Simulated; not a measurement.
# Re2Sn2Si2, PBE +U: a self-consistent calculation at fixed positions

Program: an electronic-structure code (development build), plane waves with its own PAW datasets. The cell is a known structure type with other elements put in, at an estimated volume. It was generated, and needn't be a real material.

## Input

Lengths are in Å, energies in eV and positions fractional. Keys for the starting density, mixing and convergence are left out.

```yaml
crystal:
  lattice:
    - [3.41190371, 0.0, 0.0]
    - [0.0, 3.41190371, 0.0]
    - [0.0, 0.0, 8.60292774]
  atoms:
    - { symbol: Re, position: [0.75, 0.75, 0.73063], spin: 2, spin_axis: [0.44721, 0.0, 0.89443] }
    - { symbol: Re, position: [0.25, 0.25, 0.26937], spin: 2, spin_axis: [0.44721, 0.0, -0.89443] }
    - { symbol: Sn, position: [0.25, 0.25, 0.9146] }
    - { symbol: Sn, position: [0.75, 0.75, 0.0854] }
    - { symbol: Si, position: [0.75, 0.75, 0.4152] }
    - { symbol: Si, position: [0.25, 0.25, 0.5848] }
kpoints:
  mp_grid: { grid: [5, 5, 2], shift: [0.5, 0.5, 0.0] }
magnetization:
  noncollinear: true
  spin_orbit: false
scf:
  occupations: { method: cold, width: 0.0152 }
hamiltonian:
  pseudopotentials: { kind: paw }
  xc: pbe
  hubbard:
    projectors: all-electron-ortho-atomic
    sites: [{ species: Re, l: d, u_eff: 1.88 }]
basis:
  ecutwfc: 420
```

## Result

- Free energy: -35049.7355 eV per cell, -5841.6226 eV per atom (its zero depends on the PAW datasets)
- Energy extrapolated to zero smearing: -35049.7356 eV per cell
- Valence electrons: 66
- k-points at the start of the run: 18
- Spin: spinor wavefunctions, with every site's spin moment under 0.01 μB

Electrons near each atom are the smooth valence density's integral over a sphere (radii in Å: Re 1.40, Sn 1.40, Si 1.40). The spheres may overlap, only waves up to 11 Å⁻¹ are summed, and the values aren't ionic charges.

| Atom | Electrons |
|---|---|
| Re 1 | 13.62 |
| Re 2 | 13.62 |
| Sn 3 | 12.58 |
| Sn 4 | 12.58 |
| Si 5 | 3.37 |
| Si 6 | 3.37 |

Eigenvalues of the Hubbard occupation matrices (spin and orbital together):

- Re 1 5d: 0.57 0.57 0.60 0.60 0.67 0.67 0.68 0.68 0.68 0.68
- Re 2 5d: 0.57 0.57 0.60 0.60 0.67 0.67 0.68 0.68 0.68 0.68

Long-wave Fourier components of the smooth valence density, as its integral over the cell times exp(-iG·r), in electrons:

| h k l | d, Å | Re | Im |
|---|---|---|---|
| 0 0 1 | 8.603 | 12.9 | 0.00 |
| 0 0 2 | 4.301 | -9.44 | 0.00 |
| 0 1 1 | 3.172 | -7.42 | 0.00 |
| 0 1 -1 | 3.172 | 7.42 | 0.00 |
| 1 0 1 | 3.172 | -7.42 | 0.00 |
| 1 0 -1 | 3.172 | 7.42 | 0.00 |
| 0 0 3 | 2.868 | 5.15 | 0.00 |
| 0 1 2 | 2.673 | 15.2 | 0.00 |
| 0 1 -2 | 2.673 | -15.2 | 0.00 |
| 1 0 2 | 2.673 | 15.2 | 0.00 |
| 1 0 -2 | 2.673 | -15.2 | 0.00 |
| 1 1 0 | 2.413 | -26.4 | 0.00 |
| 1 -1 0 | 2.413 | 26.4 | 0.00 |
| 1 1 1 | 2.323 | -8.86 | 0.00 |

This state isn't known to be the ground state.
